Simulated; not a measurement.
# Mn2O6Y2, r2SCAN: a self-consistent calculation at fixed positions

Program: an electronic-structure code (development build), plane waves with its own PAW datasets. The cell is a known structure type with other elements put in, at an estimated volume. It was generated, and needn't be a real material.

## Input

Lengths are in Å, energies in eV and positions fractional. Keys for the starting density, mixing and convergence are left out.

```yaml
crystal:
  lattice:
    - [0.0, 3.94660639, 3.94660639]
    - [3.94660639, 0.0, 3.94660639]
    - [3.94660639, 3.94660639, 0.0]
  atoms:
    - { symbol: Mn, position: [0.0, 0.0, 0.0], spin: 4.0 }
    - { symbol: Mn, position: [0.5, 0.5, 0.5], spin: 4.0 }
    - { symbol: O, position: [0.75, 0.25, 0.25] }
    - { symbol: O, position: [0.25, 0.75, 0.75] }
    - { symbol: O, position: [0.25, 0.75, 0.25] }
    - { symbol: O, position: [0.75, 0.25, 0.75] }
    - { symbol: O, position: [0.25, 0.25, 0.75] }
    - { symbol: O, position: [0.75, 0.75, 0.25] }
    - { symbol: "Y", position: [0.25, 0.25, 0.25] }
    - { symbol: "Y", position: [0.75, 0.75, 0.75] }
kpoints:
  mp_grid: { grid: [4, 4, 4], shift: [0.0, 0.0, 0.0] }
magnetization:
  spin_polarized: true
scf:
  occupations: { method: fermi_dirac, width: 0.0135 }
hamiltonian:
  pseudopotentials: { kind: paw }
  xc: r2scan
basis:
  ecutwfc: 500
```

## Result

- Free energy: -18950.2430 eV per cell, -1895.0243 eV per atom (its zero depends on the PAW datasets)
- Energy extrapolated to zero smearing: -18950.2413 eV per cell
- Valence electrons: 88
- k-points at the start of the run: 8
- Spin: collinear
- Total spin moment of the cell: about 8.0 μB

Electrons near each atom are the smooth valence density's integral over a sphere (radii in Å: Mn 1.40, O 0.95, Y 1.40). The spheres may overlap, only waves up to 11 Å⁻¹ are summed, and the values aren't ionic charges. The spin moments are the program's own, from other spheres that don't overlap.

| Atom | Electrons | Spin moment, μB |
|---|---|---|
| Mn 1 | 15.21 | 3.39 |
| Mn 2 | 15.21 | 3.39 |
| O 3 | 5.71 | 0.03 |
| O 4 | 5.71 | 0.03 |
| O 5 | 5.71 | 0.03 |
| O 6 | 5.71 | 0.03 |
| O 7 | 5.71 | 0.03 |
| O 8 | 5.71 | 0.03 |
| Y 9 | 8.46 | 0.01 |
| Y 10 | 8.46 | 0.01 |

Long-wave Fourier components of the smooth valence density, as the integral over the cell of the density times exp(-iG·r), in electrons:

| h k l | d, Å | Re | Im |
|---|---|---|---|
| 0 1 1 | 3.947 | 20.6 | 0.00 |
| 1 0 1 | 3.947 | 20.6 | 0.00 |
| 1 1 0 | 3.947 | 20.6 | 0.00 |
| 0 1 -1 | 2.791 | 20.4 | 0.00 |
| 1 0 -1 | 2.791 | 20.4 | 0.00 |
| 1 1 2 | 2.791 | 20.4 | 0.00 |
| 1 2 1 | 2.791 | 20.4 | 0.00 |
| 1 -1 0 | 2.791 | 20.4 | 0.00 |
| 2 1 1 | 2.791 | 20.4 | 0.00 |
| 0 0 2 | 2.279 | -11.7 | 0.00 |
| 0 2 0 | 2.279 | -11.7 | 0.00 |
| 2 0 0 | 2.279 | -11.7 | 0.00 |
| 2 2 2 | 2.279 | -11.7 | 0.00 |
| 0 2 2 | 1.973 | 38.1 | 0.00 |

This state isn't known to be the ground state.
